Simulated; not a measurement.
# Ru2AgV, r2SCAN: a self-consistent calculation at fixed positions

Program: an electronic-structure code (development build), plane waves with its own PAW datasets. The cell is a known structure type with other elements put in, then strained and with its atoms displaced. It was generated, and needn't be a real material.

## Input

Lengths are in Å, energies in eV and positions fractional. Keys for the starting density, mixing and convergence are left out.

```yaml
crystal:
  lattice:
    - [-0.018271, 3.035454, 3.067884]
    - [3.050792, -0.002091, 3.051704]
    - [3.040064, 3.008545, 0.008637]
  atoms:
    - { symbol: Ru, position: [0.26407, 0.269646, 0.259569] }
    - { symbol: Ru, position: [0.745352, 0.75683, 0.756437] }
    - { symbol: Ag, position: [0.978876, 0.978942, 0.021386] }
    - { symbol: V, position: [0.520857, 0.451778, 0.504275] }
kpoints:
  mp_grid: { grid: [5, 5, 5], shift: [0.5, 0.5, 0.0] }
magnetization:
  spin_polarized: false
scf:
  occupations: { method: fermi_dirac }
  lower_state_search: "off"
hamiltonian:
  pseudopotentials: { kind: paw }
  xc: r2scan
basis:
  ecutwfc: 500
```

## Result

- Free energy: -22300.9850 eV per cell, -5575.2463 eV per atom (its zero depends on the PAW datasets)
- Energy extrapolated to zero smearing: -22300.9174 eV per cell
- Valence electrons: 64
- k-points at the start of the run: 63
- Spin: not polarised

Electrons near each atom are the smooth valence density's integral over a sphere (radii in Å: Ru 1.40, Ag 1.40, V 1.40). The spheres may overlap, only waves up to 11 Å⁻¹ are summed, and the values aren't ionic charges.

| Atom | Electrons |
|---|---|
| Ru 1 | 15.34 |
| Ru 2 | 15.31 |
| Ag 3 | 18.65 |
| V 4 | 12.46 |

Long-wave Fourier components of the smooth valence density, as its integral over the cell times exp(-iG·r), in electrons:

| h k l | d, Å | Re | Im |
|---|---|---|---|
| 1 0 0 | 3.539 | 3.41 | 3.11 |
| 0 1 0 | 3.514 | 4.17 | -0.86 |
| 1 1 1 | 3.511 | 7.09 | 0.07 |
| 0 0 1 | 3.497 | 4.40 | -1.61 |
| 1 1 0 | 3.055 | 1.20 | 7.04 |
| 0 1 1 | 3.054 | 1.43 | 4.94 |
| 1 0 1 | 3.023 | 1.58 | 0.21 |
| 1 0 -1 | 2.163 | 28.0 | 2.06 |
| 1 -1 0 | 2.159 | 27.7 | -1.88 |
| 2 1 1 | 2.158 | 27.5 | 0.03 |
| 1 2 1 | 2.158 | 26.8 | 1.92 |
| 0 1 -1 | 2.140 | 27.3 | 3.94 |
| 1 1 2 | 2.138 | 27.5 | -2.00 |
| 1 -1 -1 | 1.848 | 2.80 | 3.07 |

This state isn't known to be the ground state.
